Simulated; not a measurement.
# Ti10As10, PBE: a self-consistent calculation at fixed positions

Program: an electronic-structure code (development build), plane waves with its own PAW datasets. The cell is a slab in vacuum. It was generated, and needn't be a real material.

## Input

Lengths are in Å, energies in eV and positions fractional. Keys for the starting density, mixing and convergence are left out.

```yaml
crystal:
  lattice:
    - [3.679308, 0.0, 0.0]
    - [1.649595, -3.11767, 0.0]
    - [0.0, 0.0, 37.788539]
  atoms:
    - { symbol: Ti, position: [0.326016, 0.485706, 0.01742] }
    - { symbol: Ti, position: [0.054488, 0.152802, 0.098179] }
    - { symbol: Ti, position: [0.648741, 0.866381, 0.178962] }
    - { symbol: Ti, position: [0.23431, 0.636575, 0.255007] }
    - { symbol: Ti, position: [0.886001, 0.377662, 0.337409] }
    - { symbol: Ti, position: [0.434349, 0.113794, 0.416219] }
    - { symbol: Ti, position: [0.130806, 0.790705, 0.499188] }
    - { symbol: Ti, position: [0.661357, 0.590145, 0.57378] }
    - { symbol: Ti, position: [0.295219, 0.312686, 0.651856] }
    - { symbol: Ti, position: [0.87814, 0.043562, 0.731379] }
    - { symbol: As, position: [0.734105, 0.750601, 0.058372] }
    - { symbol: As, position: [0.276277, 0.526273, 0.137404] }
    - { symbol: As, position: [0.933108, 0.246657, 0.221384] }
    - { symbol: As, position: [0.504014, 0.054485, 0.294582] }
    - { symbol: As, position: [0.158678, 0.739757, 0.375979] }
    - { symbol: As, position: [0.746113, 0.483165, 0.455947] }
    - { symbol: As, position: [0.307385, 0.210687, 0.536174] }
    - { symbol: As, position: [0.982978, 0.963619, 0.614059] }
    - { symbol: As, position: [0.550476, 0.709537, 0.690318] }
    - { symbol: As, position: [0.195897, 0.406926, 0.773421] }
kpoints:
  mp_grid: { grid: [6, 6, 1], shift: [0.0, 0.0, 0.0] }
magnetization:
  spin_polarized: false
scf:
  occupations: { method: fermi_dirac }
  lower_state_search: "off"
hamiltonian:
  pseudopotentials: { kind: paw }
  xc: pbe
basis:
  ecutwfc: 420
```

## Result

- Free energy: -73569.1439 eV per cell, -3678.4572 eV per atom (its zero depends on the PAW datasets)
- Energy extrapolated to zero smearing: -73568.8714 eV per cell
- Valence electrons: 270
- k-points at the start of the run: 20
- Spin: not polarised

Electrons near each atom are the smooth valence density's integral over a sphere (radii in Å: Ti 1.40, As 1.40). The spheres may overlap, only waves up to 11 Å⁻¹ are summed, and the values aren't ionic charges.

| Atom | Electrons |
|---|---|
| Ti 1 | 10.63 |
| Ti 2 | 11.08 |
| Ti 3 | 10.90 |
| Ti 4 | 11.25 |
| Ti 5 | 10.97 |
| Ti 6 | 11.00 |
| Ti 7 | 11.12 |
| Ti 8 | 11.06 |
| Ti 9 | 11.13 |
| Ti 10 | 10.89 |
| As 11 | 14.40 |
| As 12 | 14.45 |
| As 13 | 14.55 |
| As 14 | 14.39 |
| As 15 | 14.48 |
| As 16 | 14.35 |
| As 17 | 14.64 |
| As 18 | 14.46 |
| As 19 | 14.45 |
| As 20 | 13.92 |

Long-wave Fourier components of the smooth valence density, as its integral over the cell times exp(-iG·r), in electrons:

| h k l | d, Å | Re | Im |
|---|---|---|---|
| 0 0 1 | 37.788 | -53.0 | -38.7 |
| 0 0 2 | 18.894 | -14.4 | -50.9 |
| 0 0 3 | 12.596 | 12.0 | -27.4 |
| 0 0 4 | 9.447 | 12.1 | -9.19 |
| 0 0 5 | 7.558 | -0.98 | -2.70 |
| 0 0 6 | 6.298 | -11.3 | -8.26 |
| 0 0 7 | 5.398 | -5.73 | -7.10 |
| 0 0 8 | 4.724 | 7.19 | -13.2 |
| 0 0 9 | 4.199 | 7.42 | -5.59 |
| 0 0 10 | 3.779 | -5.71 | -0.89 |
| 0 0 11 | 3.435 | -8.06 | 0.81 |
| 1 0 0 | 3.252 | 5.36 | -19.3 |
| 1 0 1 | 3.240 | 2.61 | 2.26 |
| 1 0 -1 | 3.240 | -0.13 | 5.19 |

This state isn't known to be the ground state.
